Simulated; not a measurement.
# LaFe2O6, PBE: a self-consistent calculation at fixed positions

Program: an electronic-structure code (development build), plane waves with its own PAW datasets. The cell is a crystal's, with a point defect. It was generated, and needn't be a real material.

## Input

Lengths are in Å, energies in eV and positions fractional. Keys for the starting density, mixing and convergence are left out.

```yaml
crystal:
  lattice:
    - [2.801434, 1.611821, 4.5383]
    - [-2.84671, 1.599917, 4.570479]
    - [-0.032947, -3.249715, 4.567919]
  atoms:
    - { symbol: La, position: [0.232693, 0.22163, 0.29551] }
    - { symbol: Fe, position: [0.042342, 0.980886, 1.7e-05] }
    - { symbol: Fe, position: [0.505017, 0.500633, 0.477605] }
    - { symbol: O, position: [0.245127, 0.223885, 0.740098] }
    - { symbol: O, position: [0.741506, 0.280643, 0.217474] }
    - { symbol: O, position: [0.147938, 0.701469, 0.344586] }
    - { symbol: O, position: [0.622594, 0.824036, 0.277226] }
    - { symbol: O, position: [0.237454, 0.678759, 0.812498] }
    - { symbol: O, position: [0.806978, 0.234863, 0.672821] }
kpoints:
  mp_grid: { grid: [4, 4, 4], shift: [0.5, 0.5, 0.0] }
magnetization:
  spin_polarized: false
scf:
  occupations: { method: fermi_dirac }
  lower_state_search: "off"
hamiltonian:
  pseudopotentials: { kind: paw }
  xc: pbe
basis:
  ecutwfc: 420
```

## Result

- Free energy: -18612.2528 eV per cell, -2068.0281 eV per atom (its zero depends on the PAW datasets)
- Energy extrapolated to zero smearing: -18612.0103 eV per cell
- Valence electrons: 79
- k-points at the start of the run: 32
- Spin: not polarised

Electrons near each atom are the smooth valence density's integral over a sphere (radii in Å: La 1.40, Fe 1.40, O 0.95). The spheres may overlap, only waves up to 11 Å⁻¹ are summed, and the values aren't ionic charges.

| Atom | Electrons |
|---|---|
| La 1 | 8.25 |
| Fe 2 | 16.07 |
| Fe 3 | 16.14 |
| O 4 | 5.57 |
| O 5 | 5.50 |
| O 6 | 5.50 |
| O 7 | 5.58 |
| O 8 | 5.48 |
| O 9 | 5.53 |

Long-wave Fourier components of the smooth valence density, as its integral over the cell times exp(-iG·r), in electrons:

| h k l | d, Å | Re | Im |
|---|---|---|---|
| 0 1 0 | 4.601 | -0.07 | -6.03 |
| 1 0 0 | 4.587 | 1.80 | -10.5 |
| 0 0 1 | 4.584 | -5.37 | -8.15 |
| 1 1 1 | 4.559 | 0.71 | 3.60 |
| 0 1 1 | 4.002 | 27.4 | 3.06 |
| 1 0 1 | 3.955 | 27.8 | 1.39 |
| 1 1 0 | 3.949 | 27.2 | -2.03 |
| 1 -1 0 | 2.824 | 14.0 | -0.17 |
| 1 0 -1 | 2.813 | 14.1 | -7.31 |
| 1 2 1 | 2.808 | 16.8 | 3.04 |
| 0 1 -1 | 2.803 | 16.5 | 1.98 |
| 1 1 2 | 2.803 | 17.3 | -0.47 |
| 2 1 1 | 2.786 | 19.4 | -9.46 |
| 0 2 1 | 2.413 | 9.11 | 3.09 |

This state isn't known to be the ground state.
